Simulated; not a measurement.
# ZnFeGa, a composed functional: a self-consistent calculation at fixed positions

Program: an electronic-structure code (development build), plane waves with its own PAW datasets. The cell is a known structure type with other elements put in, then strained and with its atoms displaced. It was generated, and needn't be a real material.

## Input

Lengths are in Å, energies in eV and positions fractional. Keys for the starting density, mixing and convergence are left out.

```yaml
crystal:
  lattice:
    - [0.002988, 2.558026, 2.569763]
    - [2.598246, -0.012638, 2.585388]
    - [2.626207, 2.601613, -0.040599]
  atoms:
    - { symbol: Zn, position: [0.75737, 0.713685, 0.77984] }
    - { symbol: Fe, position: [0.174402, 0.268183, 0.252766] }
    - { symbol: Ga, position: [0.972588, 0.959852, 0.043273] }
kpoints:
  mp_grid: { grid: [4, 4, 4], shift: [0, 0, 0] }
magnetization:
  spin_polarized: false
scf:
  occupations: { method: fermi_dirac, width: 0.046 }
hamiltonian:
  pseudopotentials: { kind: paw }
  xc: { exchange: pbe, correlation: pbe, exx: { coeff: 0.41 } }
basis:
  ecutwfc: 420
```

## Result

The hybrid ran on the mesh above. Its free energy and density were then corrected to a 6×6×6 mesh, by adding the change that a PBE run showed between the two meshes.

- Free energy: -11575.9821 eV per cell, -3858.6607 eV per atom (its zero depends on the PAW datasets)
- Valence electrons: 41
- k-points at the start of the run: 36
- Spin: not polarised

Electrons near each atom are the smooth valence density's integral over a sphere (radii in Å: Zn 1.40, Fe 1.40, Ga 1.40). The spheres may overlap, only waves up to 11 Å⁻¹ are summed, and the values aren't ionic charges.

| Atom | Electrons |
|---|---|
| Zn 1 | 12.24 |
| Fe 2 | 16.48 |
| Ga 3 | 13.43 |

Long-wave Fourier components of the smooth valence density, as its integral over the cell times exp(-iG·r), in electrons:

| h k l | d, Å | Re | Im |
|---|---|---|---|
| 0 0 1 | 3.043 | 10.2 | -5.72 |
| 0 1 0 | 3.000 | 5.50 | -0.94 |
| 1 1 1 | 2.981 | 4.97 | 3.75 |
| 1 0 0 | 2.976 | 14.6 | -0.22 |
| 0 1 1 | 2.611 | -9.84 | 0.92 |
| 1 1 0 | 2.597 | -9.81 | -1.64 |
| 1 0 1 | 2.586 | -8.56 | -3.72 |
| 0 1 -1 | 1.853 | 18.8 | 4.91 |
| 1 0 -1 | 1.850 | 18.7 | 7.34 |
| 1 1 2 | 1.848 | 19.7 | 0.58 |
| 1 2 1 | 1.833 | 19.1 | 5.58 |
| 1 -1 0 | 1.826 | 18.5 | 2.15 |
| 2 1 1 | 1.813 | 17.1 | 7.28 |
| 0 1 2 | 1.585 | 5.57 | -0.28 |

This state isn't known to be the ground state.
